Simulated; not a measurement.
# In2Y2Au2, PBE: a self-consistent calculation at fixed positions

Program: an electronic-structure code (development build), plane waves with its own PAW datasets. The cell is a known structure type with other elements put in, at an estimated volume. It was generated, and needn't be a real material.

## Input

Lengths are in Å, energies in eV and positions fractional. Keys for the starting density, mixing and convergence are left out.

```yaml
crystal:
  lattice:
    - [2.28911, 3.964853, 0.0]
    - [-2.28911, 3.964853, 0.0]
    - [0.0, 0.0, 7.281497]
  atoms:
    - { symbol: In, position: [0.6667, 0.6666, 0.47249] }
    - { symbol: In, position: [0.3334, 0.3333, 0.97249] }
    - { symbol: "Y", position: [0.0, 0.0, 0.2498] }
    - { symbol: "Y", position: [0.0, 0.0, 0.7498] }
    - { symbol: Au, position: [0.6667, 0.6666, 0.07] }
    - { symbol: Au, position: [0.3334, 0.3333, 0.57] }
kpoints:
  mp_grid: { grid: [5, 5, 3], shift: [0.0, 0.0, 0.5] }
magnetization:
  spin_polarized: false
scf:
  occupations: { method: cold, width: 0.0115 }
  lower_state_search: "off"
hamiltonian:
  pseudopotentials: { kind: paw }
  xc: pbe
basis:
  ecutwfc: 420
```

## Result

- Free energy: -45195.4135 eV per cell, -7532.5689 eV per atom (its zero depends on the PAW datasets)
- Energy extrapolated to zero smearing: -45195.4134 eV per cell
- Valence electrons: 86
- k-points at the start of the run: 24
- Spin: not polarised

Electrons near each atom are the smooth valence density's integral over a sphere (radii in Å: In 1.40, Y 1.40, Au 1.40). The spheres may overlap, only waves up to 11 Å⁻¹ are summed, and the values aren't ionic charges.

| Atom | Electrons |
|---|---|
| In 1 | 11.71 |
| In 2 | 11.71 |
| Y 3 | 8.90 |
| Y 4 | 8.90 |
| Au 5 | 18.01 |
| Au 6 | 18.01 |

Long-wave Fourier components of the smooth valence density, as the integral over the cell of the density times exp(-iG·r), in electrons:

| h k l | d, Å | Re | Im |
|---|---|---|---|
| 0 1 0 | 3.965 | -9.88 | -0.01 |
| 1 0 0 | 3.965 | -9.88 | 0.01 |
| 1 1 0 | 3.965 | -9.87 | 0.00 |
| 0 0 2 | 3.641 | 21.1 | -15.0 |
| 0 1 1 | 3.482 | 12.3 | 6.08 |
| 0 1 -1 | 3.482 | -12.3 | 6.08 |
| 1 0 1 | 3.482 | 12.3 | 6.08 |
| 1 0 -1 | 3.482 | -12.3 | 6.08 |
| 1 1 1 | 3.482 | -12.3 | -6.08 |
| 1 1 -1 | 3.482 | 12.3 | -6.08 |
| 0 1 2 | 2.682 | -22.1 | 5.69 |
| 0 1 -2 | 2.682 | -22.1 | -5.70 |
| 1 0 2 | 2.682 | -22.1 | 5.70 |
| 1 0 -2 | 2.682 | -22.1 | -5.69 |

This state isn't known to be the ground state.
